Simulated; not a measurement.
# Hg2Br2Se2, a composed functional: a self-consistent calculation at fixed positions

Program: an electronic-structure code (development build), plane waves with its own PAW datasets. The cell is a known structure type with other elements put in, then strained and with its atoms displaced. It was generated, and needn't be a real material.

## Input

Lengths are in Å, energies in eV and positions fractional. Keys for the starting density, mixing and convergence are left out.

```yaml
crystal:
  lattice:
    - [6.255395, 0.006706, -0.01168]
    - [0.004596, 4.361026, -0.003862]
    - [-0.219568, -0.008102, 8.820175]
  atoms:
    - { symbol: Hg, position: [0.065644, 0.242958, 0.197628] }
    - { symbol: Hg, position: [0.943454, 0.771275, 0.81643] }
    - { symbol: Br, position: [0.739057, 0.238613, 0.032581] }
    - { symbol: Br, position: [0.275548, 0.743808, 0.965808] }
    - { symbol: Se, position: [0.361094, 0.249192, 0.375874] }
    - { symbol: Se, position: [0.642035, 0.744979, 0.625772] }
kpoints:
  mp_grid: { grid: [3, 4, 2], shift: [0.5, 0.5, 0.0] }
magnetization:
  spin_polarized: false
scf:
  occupations: { method: gaussian, width: 0.1712 }
  lower_state_search: "off"
hamiltonian:
  pseudopotentials: { kind: paw }
  xc:
    exchange: { pbe: { weight: 1.0, kappa: 0.809, mu: 0.2779 } }
    correlation: pbe
basis:
  ecutwfc: 420
```

## Result

- Free energy: -44437.6577 eV per cell, -7406.2763 eV per atom (its zero depends on the PAW datasets)
- Energy extrapolated to zero smearing: -44437.6078 eV per cell
- Valence electrons: 86
- k-points at the start of the run: 12
- Spin: not polarised

Electrons near each atom are the smooth valence density's integral over a sphere (radii in Å: Hg 1.40, Br 1.40, Se 1.40). The spheres may overlap, only waves up to 11 Å⁻¹ are summed, and the values aren't ionic charges.

| Atom | Electrons |
|---|---|
| Hg 1 | 18.61 |
| Hg 2 | 18.59 |
| Br 3 | 6.07 |
| Br 4 | 6.09 |
| Se 5 | 14.77 |
| Se 6 | 14.70 |

Long-wave Fourier components of the smooth valence density, as its integral over the cell times exp(-iG·r), in electrons:

| h k l | d, Å | Re | Im |
|---|---|---|---|
| 0 0 1 | 8.820 | 4.51 | -0.42 |
| 1 0 0 | 6.253 | 13.0 | -0.71 |
| 1 0 -1 | 5.167 | 47.1 | 0.39 |
| 1 0 1 | 5.038 | -2.07 | 0.04 |
| 0 0 2 | 4.410 | -14.5 | 2.13 |
| 0 1 0 | 4.361 | 2.59 | -0.13 |
| 0 1 -1 | 3.912 | 48.3 | 0.51 |
| 0 1 1 | 3.906 | -45.5 | 2.03 |
| 1 0 -2 | 3.650 | -34.6 | -0.53 |
| 1 1 0 | 3.580 | -19.1 | 0.53 |
| 1 -1 0 | 3.574 | 24.2 | 0.42 |
| 1 0 2 | 3.559 | -5.28 | 2.61 |
| 1 1 -1 | 3.337 | 29.5 | -0.56 |
| 1 -1 -1 | 3.328 | -26.8 | -0.34 |

This state isn't known to be the ground state.
